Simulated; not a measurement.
# TeSb5Rb4, r2SCAN: a self-consistent calculation at fixed positions

Program: an electronic-structure code (development build), plane waves with its own PAW datasets. The cell is a crystal's, with a point defect. It was generated, and needn't be a real material.

## Input

Lengths are in Å, energies in eV and positions fractional. Keys for the starting density, mixing and convergence are left out.

```yaml
crystal:
  lattice:
    - [8.320951, 0.037908, -0.025859]
    - [0.037908, 8.250964, -0.026812]
    - [-0.015091, -0.015647, 4.868388]
  atoms:
    - { symbol: Te, position: [0.348465, 0.87965, 0.516132] }
    - { symbol: Sb, position: [0.135844, 0.370095, 0.483989] }
    - { symbol: Sb, position: [0.61864, 0.134915, 0.515422] }
    - { symbol: Sb, position: [0.883628, 0.639133, 0.474719] }
    - { symbol: Sb, position: [0.990347, 0.988479, 0.521544] }
    - { symbol: Sb, position: [0.499682, 0.500119, 0.487621] }
    - { symbol: Rb, position: [0.16829, 0.675072, 0.022731] }
    - { symbol: Rb, position: [0.316986, 0.172401, 0.990708] }
    - { symbol: Rb, position: [0.845984, 0.309611, 0.038551] }
    - { symbol: Rb, position: [0.687026, 0.819923, 0.000281] }
kpoints:
  mp_grid: { grid: [2, 2, 4], shift: [0.5, 0.0, 0.0] }
magnetization:
  spin_polarized: false
scf:
  occupations: { method: cold, width: 0.0575 }
  lower_state_search: "off"
hamiltonian:
  pseudopotentials: { kind: paw }
  xc: r2scan
basis:
  ecutwfc: 500
```

## Result

- Free energy: -52604.8405 eV per cell, -5260.4841 eV per atom (its zero depends on the PAW datasets)
- Energy extrapolated to zero smearing: -52604.8393 eV per cell
- Valence electrons: 127
- k-points at the start of the run: 8
- Spin: not polarised

Electrons near each atom are the smooth valence density's integral over a sphere (radii in Å: Te 1.40, Sb 1.40, Rb 1.40). The spheres may overlap, only waves up to 11 Å⁻¹ are summed, and the values aren't ionic charges.

| Atom | Electrons |
|---|---|
| Te 1 | 14.11 |
| Sb 2 | 13.09 |
| Sb 3 | 13.05 |
| Sb 4 | 13.11 |
| Sb 5 | 12.97 |
| Sb 6 | 12.92 |
| Rb 7 | 7.54 |
| Rb 8 | 7.54 |
| Rb 9 | 7.53 |
| Rb 10 | 7.52 |

Long-wave Fourier components of the smooth valence density, as its integral over the cell times exp(-iG·r), in electrons:

| h k l | d, Å | Re | Im |
|---|---|---|---|
| 1 0 0 | 8.321 | 2.74 | -3.33 |
| 0 1 0 | 8.251 | 2.06 | 1.14 |
| 1 1 0 | 5.886 | -4.09 | 3.20 |
| 1 -1 0 | 5.832 | -3.69 | -3.18 |
| 0 0 1 | 4.868 | -46.2 | -2.05 |
| 1 0 -1 | 4.213 | -0.26 | 4.75 |
| 0 1 -1 | 4.205 | -0.81 | -7.86 |
| 1 0 1 | 4.191 | 2.21 | -0.32 |
| 0 1 1 | 4.181 | -0.49 | 5.85 |
| 2 0 0 | 4.160 | 5.98 | 2.16 |
| 0 2 0 | 4.125 | 4.37 | 1.38 |
| 1 1 -1 | 3.768 | -6.32 | -4.64 |
| 1 -1 1 | 3.738 | -4.07 | 4.44 |
| 1 -1 -1 | 3.737 | -4.55 | 3.42 |

This state isn't known to be the ground state.
